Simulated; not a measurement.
# Ni2P2, r2SCAN: a self-consistent calculation at fixed positions

Program: an electronic-structure code (development build), plane waves with its own PAW datasets. The cell is a known structure type with other elements put in, at an estimated volume. It was generated, and needn't be a real material.

## Input

Lengths are in Å, energies in eV and positions fractional. Keys for the starting density, mixing and convergence are left out.

```yaml
crystal:
  lattice:
    - [2.4626267, 2.4626267, 0.0]
    - [-2.4626267, 2.4626267, 0.0]
    - [0.0, 0.0, 4.92525341]
  atoms:
    - { symbol: Ni, position: [0.0, 0.0, 0.0], spin: 3.0 }
    - { symbol: Ni, position: [0.5, 0.5, 0.5], spin: -3.0 }
    - { symbol: P, position: [0.0, 0.0, 0.5] }
    - { symbol: P, position: [0.5, 0.5, 0.0] }
kpoints:
  mp_grid: { grid: [5, 5, 4], shift: [0.0, 0.0, 0.5] }
magnetization:
  spin_polarized: true
scf:
  occupations: { method: gaussian, width: 0.0464 }
hamiltonian:
  pseudopotentials: { kind: paw }
  xc: r2scan
basis:
  ecutwfc: 500
```

## Result

- Free energy: -13208.7171 eV per cell, -3302.1793 eV per atom (its zero depends on the PAW datasets)
- Energy extrapolated to zero smearing: -13208.7150 eV per cell
- Valence electrons: 46
- k-points at the start of the run: 12
- Spin: collinear
- Total spin moment of the cell: about -0.4 μB

Electrons near each atom are the smooth valence density's integral over a sphere (radii in Å: Ni 1.38, P 1.39). The spheres may overlap, only waves up to 11 Å⁻¹ are summed, and the values aren't ionic charges. The spin moments are the program's own, from other spheres that don't overlap.

| Atom | Electrons | Spin moment, μB |
|---|---|---|
| Ni 1 | 17.56 | -0.15 |
| Ni 2 | 17.56 | -0.15 |
| P 3 | 4.53 | -0.02 |
| P 4 | 4.53 | -0.02 |

Long-wave Fourier components of the smooth valence density, as the integral over the cell of the density times exp(-iG·r), in electrons:

| h k l | d, Å | Re | Im |
|---|---|---|---|
| 0 1 1 | 2.844 | 23.5 | 0.00 |
| 0 1 -1 | 2.844 | 23.5 | 0.00 |
| 1 0 1 | 2.844 | 23.5 | 0.00 |
| 1 0 -1 | 2.844 | 23.5 | 0.00 |
| 0 0 2 | 2.463 | 26.2 | 0.00 |
| 1 1 0 | 2.463 | 26.3 | 0.00 |
| 1 -1 0 | 2.463 | 26.3 | 0.00 |
| 1 1 2 | 1.741 | 18.5 | 0.00 |
| 1 1 -2 | 1.741 | 18.5 | 0.00 |
| 1 -1 2 | 1.741 | 18.5 | 0.00 |
| 1 -1 -2 | 1.741 | 18.5 | 0.00 |
| 0 2 0 | 1.741 | 18.5 | 0.00 |
| 2 0 0 | 1.741 | 18.5 | 0.00 |
| 0 1 3 | 1.485 | 15.9 | 0.00 |

This state isn't known to be the ground state.
